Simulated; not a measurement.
# Ir2YbRh2, PBE: a self-consistent calculation at fixed positions

Program: an electronic-structure code (development build), plane waves with its own PAW datasets. The cell is a known structure type with other elements put in, at an estimated volume. It was generated, and needn't be a real material.

## Input

Lengths are in Å, energies in eV and positions fractional. Keys for the starting density, mixing and convergence are left out.

```yaml
crystal:
  lattice:
    - [0.0, 3.931858, 0.0]
    - [3.931858, 0.0, 0.0]
    - [1.965929, 1.965929, -4.871264]
  atoms:
    - { symbol: Ir, position: [0.375, 0.375, 0.25] }
    - { symbol: Ir, position: [0.625, 0.625, 0.75] }
    - { symbol: Yb, position: [0.0, 0.0, 0.0] }
    - { symbol: Rh, position: [0.75, 0.25, 0.5] }
    - { symbol: Rh, position: [0.25, 0.75, 0.5] }
kpoints:
  mp_grid: { grid: [5, 5, 4], shift: [0.5, 0.5, 0.5] }
magnetization:
  spin_polarized: false
scf:
  occupations: { method: methfessel_paxton, width: 0.0216 }
  lower_state_search: "off"
hamiltonian:
  pseudopotentials: { kind: paw }
  xc: pbe
basis:
  ecutwfc: 420
```

## Result

- Free energy: -50468.2540 eV per cell, -10093.6508 eV per atom (its zero depends on the PAW datasets)
- Energy extrapolated to zero smearing: -50468.2540 eV per cell
- Valence electrons: 92
- k-points at the start of the run: 30
- Spin: not polarised

Electrons near each atom are the smooth valence density's integral over a sphere (radii in Å: Ir 1.40, Yb 1.40, Rh 1.40). The spheres may overlap, only waves up to 11 Å⁻¹ are summed, and the values aren't ionic charges.

| Atom | Electrons |
|---|---|
| Ir 1 | 16.83 |
| Ir 2 | 16.83 |
| Yb 3 | 22.21 |
| Rh 4 | 17.28 |
| Rh 5 | 17.28 |

Long-wave Fourier components of the smooth valence density, as its integral over the cell times exp(-iG·r), in electrons:

| h k l | d, Å | Re | Im |
|---|---|---|---|
| 0 0 1 | 4.871 | -7.80 | 0.00 |
| 0 1 0 | 3.646 | 1.68 | 0.00 |
| 0 1 1 | 3.646 | 1.68 | 0.00 |
| 1 0 0 | 3.646 | 1.68 | 0.00 |
| 1 0 1 | 3.646 | 1.68 | 0.00 |
| 1 1 1 | 2.780 | 14.0 | 0.00 |
| 1 -1 0 | 2.780 | 14.0 | 0.00 |
| 0 1 2 | 2.504 | 26.0 | 0.00 |
| 0 1 -1 | 2.504 | 26.0 | 0.00 |
| 1 0 2 | 2.504 | 26.0 | 0.00 |
| 1 0 -1 | 2.504 | 26.0 | 0.00 |
| 0 0 2 | 2.436 | 16.0 | 0.00 |
| 1 1 0 | 2.415 | 31.3 | 0.00 |
| 1 1 2 | 2.415 | 31.3 | 0.00 |

This state isn't known to be the ground state.
